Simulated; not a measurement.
# Ga2Pt2Cd2Sb2Te2I2, a composed functional: a self-consistent calculation at fixed positions

Program: an electronic-structure code (development build), plane waves with its own PAW datasets. The cell is a stack of two films. It was generated, and needn't be a real material.

## Input

Lengths are in Å, energies in eV and positions fractional. Keys for the starting density, mixing and convergence are left out.

```yaml
crystal:
  lattice:
    - [7.50394, 0.204182, -0.128865]
    - [-1.403687, -4.053182, 0.025378]
    - [-0.180061, -0.008073, 10.220631]
  atoms:
    - { symbol: Ga, position: [0.614504, 0.639411, 0.053507] }
    - { symbol: Ga, position: [0.166321, 0.852668, 0.1172] }
    - { symbol: Pt, position: [0.252539, 0.42641, 0.223771] }
    - { symbol: Pt, position: [0.844956, 0.725338, 0.280633] }
    - { symbol: Cd, position: [0.512069, 0.017925, 0.233469] }
    - { symbol: Cd, position: [0.848945, 0.20134, 0.057263] }
    - { symbol: Sb, position: [0.997321, 0.409299, 0.691299] }
    - { symbol: Sb, position: [0.515415, 0.104628, 0.665862] }
    - { symbol: Te, position: [0.294927, 0.54541, 0.551347] }
    - { symbol: Te, position: [0.205484, 0.038148, 0.846476] }
    - { symbol: I, position: [0.834059, 0.783271, 0.490426] }
    - { symbol: I, position: [0.650765, 0.692204, 0.860703] }
kpoints:
  mp_grid: { grid: [3, 5, 2], shift: [0.5, 0.0, 0.0] }
magnetization:
  spin_polarized: false
scf:
  occupations: { method: fermi_dirac }
  lower_state_search: "off"
hamiltonian:
  pseudopotentials: { kind: paw }
  xc: { exchange: r2scan, correlation: pbe }
basis:
  ecutwfc: 500
```

## Result

- Free energy: -91218.2019 eV per cell, -7601.5168 eV per atom (its zero depends on the PAW datasets)
- Energy extrapolated to zero smearing: -91218.1177 eV per cell
- Valence electrons: 198
- k-points at the start of the run: 16
- Spin: not polarised

Electrons near each atom are the smooth valence density's integral over a sphere (radii in Å: Ga 1.40, Pt 1.40, Cd 1.40, Sb 1.40, Te 1.40, I 1.40). The spheres may overlap, only waves up to 11 Å⁻¹ are summed, and the values aren't ionic charges.

| Atom | Electrons |
|---|---|
| Ga 1 | 12.83 |
| Ga 2 | 12.09 |
| Pt 3 | 16.97 |
| Pt 4 | 17.25 |
| Cd 5 | 18.75 |
| Cd 6 | 18.77 |
| Sb 7 | 13.05 |
| Sb 8 | 13.09 |
| Te 9 | 14.24 |
| Te 10 | 14.09 |
| I 11 | 15.50 |
| I 12 | 15.58 |

Long-wave Fourier components of the smooth valence density, as its integral over the cell times exp(-iG·r), in electrons:

| h k l | d, Å | Re | Im |
|---|---|---|---|
| 0 0 1 | 10.216 | 16.8 | -18.3 |
| 1 0 0 | 7.021 | -2.84 | 10.6 |
| 1 0 -1 | 5.876 | -7.83 | 7.18 |
| 1 0 1 | 5.700 | 1.80 | 7.90 |
| 0 0 2 | 5.108 | -20.0 | -31.2 |
| 1 0 -2 | 4.196 | 22.3 | 18.3 |
| 1 -1 0 | 4.176 | 8.48 | 7.76 |
| 1 0 2 | 4.068 | 0.01 | 19.2 |
| 0 1 0 | 4.013 | 3.51 | 18.5 |
| 1 -1 -1 | 3.892 | 0.11 | 0.87 |
| 1 -1 1 | 3.840 | 4.77 | -0.57 |
| 0 1 1 | 3.736 | 24.8 | -11.7 |
| 0 1 -1 | 3.735 | 0.70 | -3.49 |
| 2 0 0 | 3.511 | -18.3 | 3.02 |

This state isn't known to be the ground state.
